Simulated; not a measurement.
# Lu2Pt, PBE: a self-consistent calculation at fixed positions

Program: an electronic-structure code (development build), plane waves with its own PAW datasets. The cell is a known structure type with other elements put in, then strained and with its atoms displaced. It was generated, and needn't be a real material.

## Input

Lengths are in Å, energies in eV and positions fractional. Keys for the starting density, mixing and convergence are left out.

```yaml
crystal:
  lattice:
    - [0.0636, 3.435071, 3.415954]
    - [3.442871, 0.001013, 3.478541]
    - [3.453374, 3.508161, -0.009489]
  atoms:
    - { symbol: Lu, position: [0.249912, 0.246778, 0.294429] }
    - { symbol: Lu, position: [0.778949, 0.776708, 0.749038] }
    - { symbol: Pt, position: [0.019791, 0.025634, 0.989041] }
kpoints:
  mp_grid: { grid: [5, 5, 5], shift: [0.5, 0.5, 0.5] }
magnetization:
  spin_polarized: false
scf:
  occupations: { method: fermi_dirac }
  lower_state_search: "off"
hamiltonian:
  pseudopotentials: { kind: paw }
  xc: pbe
basis:
  ecutwfc: 420
```

## Result

- Free energy: -41990.3323 eV per cell, -13996.7774 eV per atom (its zero depends on the PAW datasets)
- Energy extrapolated to zero smearing: -41990.2948 eV per cell
- Valence electrons: 68
- k-points at the start of the run: 63
- Spin: not polarised

Electrons near each atom are the smooth valence density's integral over a sphere (radii in Å: Lu 1.40, Pt 1.40). The spheres may overlap, only waves up to 11 Å⁻¹ are summed, and the values aren't ionic charges.

| Atom | Electrons |
|---|---|
| Lu 1 | 22.85 |
| Lu 2 | 22.83 |
| Pt 3 | 17.00 |

Long-wave Fourier components of the smooth valence density, as its integral over the cell times exp(-iG·r), in electrons:

| h k l | d, Å | Re | Im |
|---|---|---|---|
| 0 0 1 | 4.014 | 7.91 | 1.72 |
| 1 1 1 | 4.001 | 11.6 | -2.39 |
| 0 1 0 | 3.998 | 17.0 | -2.45 |
| 1 0 0 | 3.903 | 16.7 | -1.98 |
| 1 0 1 | 3.470 | -23.7 | 7.67 |
| 1 1 0 | 3.451 | -24.0 | 2.48 |
| 0 1 1 | 3.415 | -23.8 | 6.55 |
| 0 1 -1 | 2.473 | 37.8 | -0.15 |
| 1 1 2 | 2.461 | 35.7 | -13.9 |
| 1 2 1 | 2.447 | 35.6 | -14.0 |
| 2 1 1 | 2.421 | 35.2 | -14.1 |
| 1 0 -1 | 2.409 | 37.0 | -0.30 |
| 1 -1 0 | 2.408 | 38.0 | -0.19 |
| 1 0 2 | 2.110 | 11.6 | -1.70 |

This state isn't known to be the ground state.
